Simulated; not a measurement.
# YbNi2, PBE: a self-consistent calculation at fixed positions

Program: an electronic-structure code (development build), plane waves with its own PAW datasets. The cell is a crystal's, with a point defect. It was generated, and needn't be a real material.

## Input

Lengths are in Å, energies in eV and positions fractional. Keys for the starting density, mixing and convergence are left out.

```yaml
crystal:
  lattice:
    - [-0.055248, 3.219736, 3.234176]
    - [3.279992, -0.072318, 3.251246]
    - [3.144181, 3.100995, 0.063492]
  atoms:
    - { symbol: Yb, position: [0.48086, 0.500087, 0.500728], spin: 1.0 }
    - { symbol: Ni, position: [0.267237, 0.261835, 0.226518], spin: -2.0 }
    - { symbol: Ni, position: [0.755389, 0.74872, 0.75012], spin: 2.0 }
kpoints:
  mp_grid: { grid: [5, 5, 5], shift: [0.0, 0.0, 0.0] }
magnetization:
  spin_polarized: true
scf:
  occupations: { method: tetrahedron }
hamiltonian:
  pseudopotentials: { kind: paw }
  xc: pbe
basis:
  ecutwfc: 420
```

## Result

- Free energy: -25472.3193 eV per cell, -8490.7731 eV per atom (its zero depends on the PAW datasets)
- Valence electrons: 60
- k-points at the start of the run: 63
- Spin: collinear
- Total spin moment of the cell: about -0.1 μB

Electrons near each atom are the smooth valence density's integral over a sphere (radii in Å: Yb 1.40, Ni 1.38). The spheres may overlap, only waves up to 11 Å⁻¹ are summed, and the values aren't ionic charges. The spin moments are the program's own, from other spheres that don't overlap.

| Atom | Electrons | Spin moment, μB |
|---|---|---|
| Yb 1 | 22.15 | -0.09 |
| Ni 2 | 17.29 | -0.01 |
| Ni 3 | 17.27 | -0.01 |

Long-wave Fourier components of the smooth valence density, as its integral over the cell times exp(-iG·r), in electrons:

| h k l | d, Å | Re | Im |
|---|---|---|---|
| 0 1 0 | 3.798 | -19.7 | 0.05 |
| 1 0 0 | 3.772 | -19.4 | -2.13 |
| 1 1 1 | 3.687 | -17.9 | -2.10 |
| 0 0 1 | 3.590 | -15.8 | 0.25 |
| 0 1 1 | 3.235 | -11.0 | -1.22 |
| 1 1 0 | 3.210 | -10.9 | 4.97 |
| 1 0 1 | 3.192 | -11.1 | 1.91 |
| 1 -1 0 | 2.343 | 37.4 | 0.77 |
| 1 2 1 | 2.308 | 36.9 | 0.06 |
| 2 1 1 | 2.281 | 36.2 | 0.78 |
| 1 0 -1 | 2.250 | 35.8 | -1.64 |
| 0 1 -1 | 2.246 | 36.0 | -2.38 |
| 1 1 2 | 2.207 | 35.6 | 2.41 |
| 0 2 1 | 1.991 | -11.6 | 0.08 |

This state isn't known to be the ground state.
